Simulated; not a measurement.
# V6Rh2, r2SCAN: a self-consistent calculation at fixed positions

Program: an electronic-structure code (development build), plane waves with its own PAW datasets. The cell is a known structure type with other elements put in, at an estimated volume. It was generated, and needn't be a real material.

## Input

Lengths are in Å, energies in eV and positions fractional. Keys for the starting density, mixing and convergence are left out.

```yaml
crystal:
  lattice:
    - [4.720824, 0.0, 0.0]
    - [0.0, 4.720824, 0.0]
    - [0.0, 0.0, 4.720824]
  atoms:
    - { symbol: V, position: [0.25, 0.0, 0.5] }
    - { symbol: V, position: [0.5, 0.75, 0.0] }
    - { symbol: V, position: [0.75, 0.0, 0.5] }
    - { symbol: V, position: [0.5, 0.25, 0.0] }
    - { symbol: V, position: [0.0, 0.5, 0.75] }
    - { symbol: V, position: [0.0, 0.5, 0.25] }
    - { symbol: Rh, position: [0.0, 0.0, 0.0] }
    - { symbol: Rh, position: [0.5, 0.5, 0.5] }
kpoints:
  mp_grid: { grid: [4, 4, 4], shift: [0.0, 0.0, 0.0] }
magnetization:
  spin_polarized: false
scf:
  occupations: { method: fermi_dirac }
  lower_state_search: "off"
hamiltonian:
  pseudopotentials: { kind: paw }
  xc: r2scan
basis:
  ecutwfc: 500
```

## Result

- Free energy: -30335.9654 eV per cell, -3791.9957 eV per atom (its zero depends on the PAW datasets)
- Energy extrapolated to zero smearing: -30335.8659 eV per cell
- Valence electrons: 112
- k-points at the start of the run: 10
- Spin: not polarised

Electrons near each atom are the smooth valence density's integral over a sphere (radii in Å: V 1.40, Rh 1.40). The spheres may overlap, only waves up to 11 Å⁻¹ are summed, and the values aren't ionic charges.

| Atom | Electrons |
|---|---|
| V 1 | 12.58 |
| V 2 | 12.58 |
| V 3 | 12.58 |
| V 4 | 12.58 |
| V 5 | 12.58 |
| V 6 | 12.58 |
| Rh 7 | 16.68 |
| Rh 8 | 16.68 |

Long-wave Fourier components of the smooth valence density, as its integral over the cell times exp(-iG·r), in electrons:

| h k l | d, Å | Re | Im |
|---|---|---|---|
| 0 1 1 | 3.338 | 5.24 | 0.00 |
| 0 1 -1 | 3.338 | 5.24 | 0.00 |
| 1 0 1 | 3.338 | 5.24 | 0.00 |
| 1 0 -1 | 3.338 | 5.24 | 0.00 |
| 1 1 0 | 3.338 | 5.24 | 0.00 |
| 1 -1 0 | 3.338 | 5.24 | 0.00 |
| 0 0 2 | 2.360 | 30.4 | 0.00 |
| 0 2 0 | 2.360 | 30.4 | 0.00 |
| 2 0 0 | 2.360 | 30.4 | 0.00 |
| 0 1 2 | 2.111 | 24.0 | 0.00 |
| 0 1 -2 | 2.111 | 24.0 | 0.00 |
| 0 2 1 | 2.111 | -24.0 | 0.00 |
| 0 2 -1 | 2.111 | -24.0 | 0.00 |
| 1 0 2 | 2.111 | -24.0 | 0.00 |

This state isn't known to be the ground state.
